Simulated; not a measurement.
# Au8Mg4Ga4Pt, RPBE: a self-consistent calculation at fixed positions

Program: an electronic-structure code (development build), plane waves with its own PAW datasets. The cell is a crystal's, with a point defect. It was generated, and needn't be a real material.

## Input

Lengths are in Å, energies in eV and positions fractional. Keys for the starting density, mixing and convergence are left out.

```yaml
crystal:
  lattice:
    - [6.599831, 3.807774, 0.036615]
    - [-2.191738, 3.793562, 0.102944]
    - [-0.064345, 0.19348, 8.751079]
  atoms:
    - { symbol: Au, position: [0.163589, 0.526499, 0.105215] }
    - { symbol: Au, position: [0.66458, 0.993219, 0.074009] }
    - { symbol: Au, position: [0.307275, 0.995166, 0.618759] }
    - { symbol: Au, position: [0.818381, 0.503916, 0.59638] }
    - { symbol: Au, position: [0.148809, 0.47625, 0.408777] }
    - { symbol: Au, position: [0.615736, 0.033345, 0.404947] }
    - { symbol: Au, position: [0.339983, 0.971494, 0.929221] }
    - { symbol: Au, position: [0.826155, 0.490691, 0.945976] }
    - { symbol: Mg, position: [0.319348, 0.984461, 0.256296] }
    - { symbol: Mg, position: [0.834961, 0.518542, 0.262802] }
    - { symbol: Mg, position: [0.189172, 0.494531, 0.749091] }
    - { symbol: Mg, position: [0.646389, 0.004309, 0.738283] }
    - { symbol: Ga, position: [0.003922, 0.004138, 0.9923] }
    - { symbol: Ga, position: [0.52966, 0.454684, 0.99986] }
    - { symbol: Ga, position: [0.0228, 0.035868, 0.513721] }
    - { symbol: Ga, position: [0.50327, 0.489516, 0.490153] }
    - { symbol: Pt, position: [0.01865, 0.947121, 0.235168] }
kpoints:
  mp_grid: { grid: [3, 4, 2], shift: [0.5, 0.5, 0.0] }
magnetization:
  spin_polarized: false
scf:
  occupations: { method: fermi_dirac }
  lower_state_search: "off"
hamiltonian:
  pseudopotentials: { kind: paw }
  xc: rpbe
basis:
  ecutwfc: 420
```

## Result

- Free energy: -140706.6988 eV per cell, -8276.8646 eV per atom (its zero depends on the PAW datasets)
- Energy extrapolated to zero smearing: -140706.6215 eV per cell
- Valence electrons: 262
- k-points at the start of the run: 12
- Spin: not polarised

Electrons near each atom are the smooth valence density's integral over a sphere (radii in Å: Au 1.40, Mg 1.40, Ga 1.40, Pt 1.40). The spheres may overlap, only waves up to 11 Å⁻¹ are summed, and the values aren't ionic charges.

| Atom | Electrons |
|---|---|
| Au 1 | 18.15 |
| Au 2 | 18.10 |
| Au 3 | 18.07 |
| Au 4 | 17.90 |
| Au 5 | 18.12 |
| Au 6 | 18.02 |
| Au 7 | 18.01 |
| Au 8 | 18.12 |
| Mg 9 | 9.36 |
| Mg 10 | 9.29 |
| Mg 11 | 8.97 |
| Mg 12 | 8.91 |
| Ga 13 | 12.74 |
| Ga 14 | 12.43 |
| Ga 15 | 12.50 |
| Ga 16 | 12.25 |
| Pt 17 | 17.68 |

Long-wave Fourier components of the smooth valence density, as its integral over the cell times exp(-iG·r), in electrons:

| h k l | d, Å | Re | Im |
|---|---|---|---|
| 0 0 1 | 8.744 | 5.18 | -18.7 |
| 1 0 0 | 7.619 | 12.4 | -5.21 |
| 1 0 1 | 5.772 | -0.29 | -10.9 |
| 1 0 -1 | 5.717 | 2.03 | 23.2 |
| 0 1 0 | 4.378 | 13.4 | -0.13 |
| 0 0 2 | 4.372 | 47.8 | -8.30 |
| 0 1 1 | 3.989 | 8.40 | 1.88 |
| 0 1 -1 | 3.844 | -0.23 | 13.2 |
| 2 0 0 | 3.810 | -13.4 | -18.5 |
| 1 0 2 | 3.808 | -13.0 | 2.97 |
| 1 -1 0 | 3.797 | -25.0 | -16.7 |
| 1 1 0 | 3.794 | -14.7 | -5.74 |
| 1 0 -2 | 3.776 | -12.3 | 21.2 |
| 1 1 1 | 3.539 | 30.2 | -2.69 |

This state isn't known to be the ground state.
